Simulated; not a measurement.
# NaAlO5CdTi, PBE: a self-consistent calculation at fixed positions

Program: an electronic-structure code (development build), plane waves with its own PAW datasets. The cell is a stack of two films. It was generated, and needn't be a real material.

## Input

Lengths are in Å, energies in eV and positions fractional. Keys for the starting density, mixing and convergence are left out.

```yaml
crystal:
  lattice:
    - [3.378867, -0.011842, -0.011681]
    - [-0.715842, -4.638389, -0.042389]
    - [-0.021892, 0.061176, 6.244968]
  atoms:
    - { symbol: Na, position: [0.513809, 0.350916, 0.265178] }
    - { symbol: Al, position: [0.811172, 0.880103, 0.084189] }
    - { symbol: O, position: [0.86769, 0.014587, 0.358156] }
    - { symbol: O, position: [0.189523, 0.655086, 0.15992] }
    - { symbol: Cd, position: [0.203995, 0.218998, 0.860895] }
    - { symbol: Ti, position: [0.70974, 0.724055, 0.582469] }
    - { symbol: O, position: [0.681704, 0.234418, 0.858506] }
    - { symbol: O, position: [0.223932, 0.251024, 0.576333] }
    - { symbol: O, position: [0.231896, 0.736645, 0.855134] }
kpoints:
  mp_grid: { grid: [5, 4, 3], shift: [0.5, 0.5, 0.0] }
magnetization:
  spin_polarized: true
scf:
  occupations: { method: cold, width: 0.0376 }
hamiltonian:
  pseudopotentials: { kind: paw }
  xc: pbe
basis:
  ecutwfc: 420
```

## Result

- Free energy: -15604.1193 eV per cell, -1733.7910 eV per atom (its zero depends on the PAW datasets)
- Energy extrapolated to zero smearing: -15604.1193 eV per cell
- Valence electrons: 74
- k-points at the start of the run: 30
- Spin: collinear
- Total spin moment of the cell: about 0.0 μB

Electrons near each atom are the smooth valence density's integral over a sphere (radii in Å: Na 1.40, Al 1.40, O 0.95, Cd 1.40, Ti 1.40). The spheres may overlap, only waves up to 11 Å⁻¹ are summed, and the values aren't ionic charges. The spin moments are the program's own, from other spheres that don't overlap.

| Atom | Electrons | Spin moment, μB |
|---|---|---|
| Na 1 | 8.83 | 0.00 |
| Al 2 | 3.03 | 0.00 |
| O 3 | 5.69 | -0.14 |
| O 4 | 5.66 | -0.14 |
| Cd 5 | 21.23 | -0.04 |
| Ti 6 | 10.60 | 0.63 |
| O 7 | 6.18 | -0.04 |
| O 8 | 5.67 | -0.34 |
| O 9 | 5.60 | -0.10 |

Long-wave Fourier components of the smooth valence density, as its integral over the cell times exp(-iG·r), in electrons:

| h k l | d, Å | Re | Im |
|---|---|---|---|
| 0 0 1 | 6.244 | 4.88 | 11.9 |
| 0 1 0 | 4.640 | 0.53 | -13.8 |
| 0 1 -1 | 3.760 | -7.84 | -12.8 |
| 0 1 1 | 3.690 | 6.64 | -4.67 |
| 1 0 0 | 3.341 | -0.15 | -11.1 |
| 0 0 2 | 3.122 | -7.47 | 13.5 |
| 1 0 -1 | 2.958 | -6.09 | -18.6 |
| 1 0 1 | 2.934 | 10.8 | -10.4 |
| 1 -1 0 | 2.926 | 18.0 | 0.05 |
| 1 -1 1 | 2.653 | -12.5 | 3.88 |
| 1 -1 -1 | 2.646 | -7.75 | -8.51 |
| 0 1 -2 | 2.614 | -15.5 | -2.33 |
| 0 1 2 | 2.567 | 20.9 | 14.6 |
| 1 1 0 | 2.538 | -3.59 | 4.97 |

This state isn't known to be the ground state.
